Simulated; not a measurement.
# P2Au6Se6, PBE: a self-consistent calculation at fixed positions

Program: an electronic-structure code (development build), plane waves with its own PAW datasets. The cell is a known structure type with other elements put in, at an estimated volume, with no exact symmetry. It was generated, and needn't be a real material.

## Input

Lengths are in Å, energies in eV and positions fractional. Keys for the starting density, mixing and convergence are left out.

```yaml
crystal:
  lattice:
    - [5.77353347, 3.28811603, 2.8583032]
    - [-5.58879605, 3.05625191, 2.75987003]
    - [-0.10843225, -6.45651565, 2.93437272]
  atoms:
    - { symbol: P, position: [0.979355, 0.96488, 0.967542] }
    - { symbol: P, position: [0.481024, 0.499484, 0.462487] }
    - { symbol: Au, position: [0.477963, 0.272351, 0.959081] }
    - { symbol: Au, position: [0.922527, 0.447813, 0.286976] }
    - { symbol: Au, position: [0.260894, 0.916561, 0.461196] }
    - { symbol: Au, position: [0.429452, 0.778991, 0.992261] }
    - { symbol: Au, position: [0.797161, 0.963555, 0.445332] }
    - { symbol: Au, position: [0.979726, 0.410724, 0.7748] }
    - { symbol: Se, position: [0.572084, 0.264293, 0.290602] }
    - { symbol: Se, position: [0.262757, 0.618185, 0.274565] }
    - { symbol: Se, position: [0.239001, 0.283013, 0.594697] }
    - { symbol: Se, position: [0.736653, 0.733165, 0.078645] }
    - { symbol: Se, position: [0.784706, 0.1332, 0.783753] }
    - { symbol: Se, position: [0.081091, 0.731317, 0.740439] }
kpoints:
  mp_grid: { grid: [3, 3, 3], shift: [0.5, 0.0, 0.5] }
magnetization:
  spin_polarized: false
scf:
  occupations: { method: fermi_dirac }
hamiltonian:
  pseudopotentials: { kind: paw }
  xc: pbe
basis:
  ecutwfc: 420
```

## Result

- Free energy: -113217.3677 eV per cell, -8086.9548 eV per atom (its zero depends on the PAW datasets)
- Energy extrapolated to zero smearing: -113217.3638 eV per cell
- Valence electrons: 220
- k-points at the start of the run: 14
- Spin: not polarised

Electrons near each atom are the smooth valence density's integral over a sphere (radii in Å: P 1.39, Au 1.40, Se 1.40). The spheres may overlap, only waves up to 11 Å⁻¹ are summed, and the values aren't ionic charges.

| Atom | Electrons |
|---|---|
| P 1 | 4.30 |
| P 2 | 4.62 |
| Au 3 | 17.87 |
| Au 4 | 17.86 |
| Au 5 | 17.99 |
| Au 6 | 17.94 |
| Au 7 | 17.82 |
| Au 8 | 18.46 |
| Se 9 | 15.39 |
| Se 10 | 15.51 |
| Se 11 | 14.96 |
| Se 12 | 15.18 |
| Se 13 | 15.71 |
| Se 14 | 15.31 |

Long-wave Fourier components of the smooth valence density, as its integral over the cell times exp(-iG·r), in electrons:

| h k l | d, Å | Re | Im |
|---|---|---|---|
| 1 0 0 | 6.495 | 4.84 | -1.21 |
| 0 0 1 | 6.477 | -3.29 | -3.01 |
| 0 1 0 | 6.296 | -7.00 | -2.14 |
| 1 0 -1 | 5.686 | -33.7 | -7.80 |
| 1 -1 0 | 5.677 | -32.2 | 4.05 |
| 0 1 -1 | 5.487 | -30.6 | 0.51 |
| 1 -1 -1 | 4.299 | 7.46 | 0.91 |
| 1 -1 1 | 4.240 | -7.51 | -0.63 |
| 1 1 -1 | 4.145 | -1.05 | -2.23 |
| 1 0 1 | 3.948 | -17.2 | 40.8 |
| 0 1 1 | 3.925 | 0.73 | 21.3 |
| 1 1 0 | 3.868 | 1.74 | 19.8 |
| 2 -1 0 | 3.445 | -35.7 | 24.4 |
| 2 0 -1 | 3.421 | 33.2 | -8.36 |

This state isn't known to be the ground state.
